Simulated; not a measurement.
# CaMg2Sb2, revPBE: a self-consistent calculation at fixed positions

Program: an electronic-structure code (development build), plane waves with its own PAW datasets. The cell is strained, with displaced atoms. It was generated, and needn't be a real material.

## Input

Lengths are in Å, energies in eV and positions fractional. Keys for the starting density, mixing and convergence are left out.

```yaml
crystal:
  lattice:
    - [4.771741, -0.048342, -0.179315]
    - [-2.427736, 4.054461, 0.09484]
    - [-0.291676, 0.009733, 7.43541]
  atoms:
    - { symbol: Ca, position: [0.042227, 0.023051, 0.99837] }
    - { symbol: Mg, position: [0.356811, 0.699955, 0.65759] }
    - { symbol: Mg, position: [0.687934, 0.351801, 0.368197] }
    - { symbol: Sb, position: [0.31627, 0.644609, 0.245824] }
    - { symbol: Sb, position: [0.660554, 0.347575, 0.733739] }
kpoints:
  mp_grid: { grid: [5, 5, 3], shift: [0.5, 0.5, 0.5] }
magnetization:
  spin_polarized: false
scf:
  occupations: { method: fermi_dirac }
  lower_state_search: "off"
hamiltonian:
  pseudopotentials: { kind: paw }
  xc: revpbe
basis:
  ecutwfc: 420
```

## Result

- Free energy: -18656.2254 eV per cell, -3731.2451 eV per atom (its zero depends on the PAW datasets)
- Energy extrapolated to zero smearing: -18656.2250 eV per cell
- Valence electrons: 60
- k-points at the start of the run: 38
- Spin: not polarised

Electrons near each atom are the smooth valence density's integral over a sphere (radii in Å: Ca 1.40, Mg 1.40, Sb 1.40). The spheres may overlap, only waves up to 11 Å⁻¹ are summed, and the values aren't ionic charges.

| Atom | Electrons |
|---|---|
| Ca 1 | 8.37 |
| Mg 2 | 8.93 |
| Mg 3 | 8.93 |
| Sb 4 | 13.26 |
| Sb 5 | 13.33 |

Long-wave Fourier components of the smooth valence density, as the integral over the cell of the density times exp(-iG·r), in electrons:

| h k l | d, Å | Re | Im |
|---|---|---|---|
| 0 0 1 | 7.419 | -3.55 | 0.90 |
| 1 -1 0 | 4.136 | -11.3 | -1.51 |
| 1 0 0 | 4.063 | -11.7 | -1.46 |
| 0 1 0 | 4.030 | -13.5 | -0.17 |
| 1 -1 -1 | 3.720 | 3.04 | 1.03 |
| 0 0 2 | 3.710 | -17.9 | -1.94 |
| 1 0 -1 | 3.665 | 19.3 | -1.26 |
| 0 1 1 | 3.543 | 16.8 | 2.18 |
| 0 1 -1 | 3.539 | 5.20 | -1.55 |
| 1 -1 1 | 3.513 | 19.5 | 1.69 |
| 1 0 1 | 3.470 | 3.38 | -7.24 |
| 1 -1 -2 | 2.859 | 4.42 | -3.19 |
| 1 0 -2 | 2.832 | 25.1 | -1.62 |
| 0 1 2 | 2.731 | 26.2 | -3.51 |

This state isn't known to be the ground state.
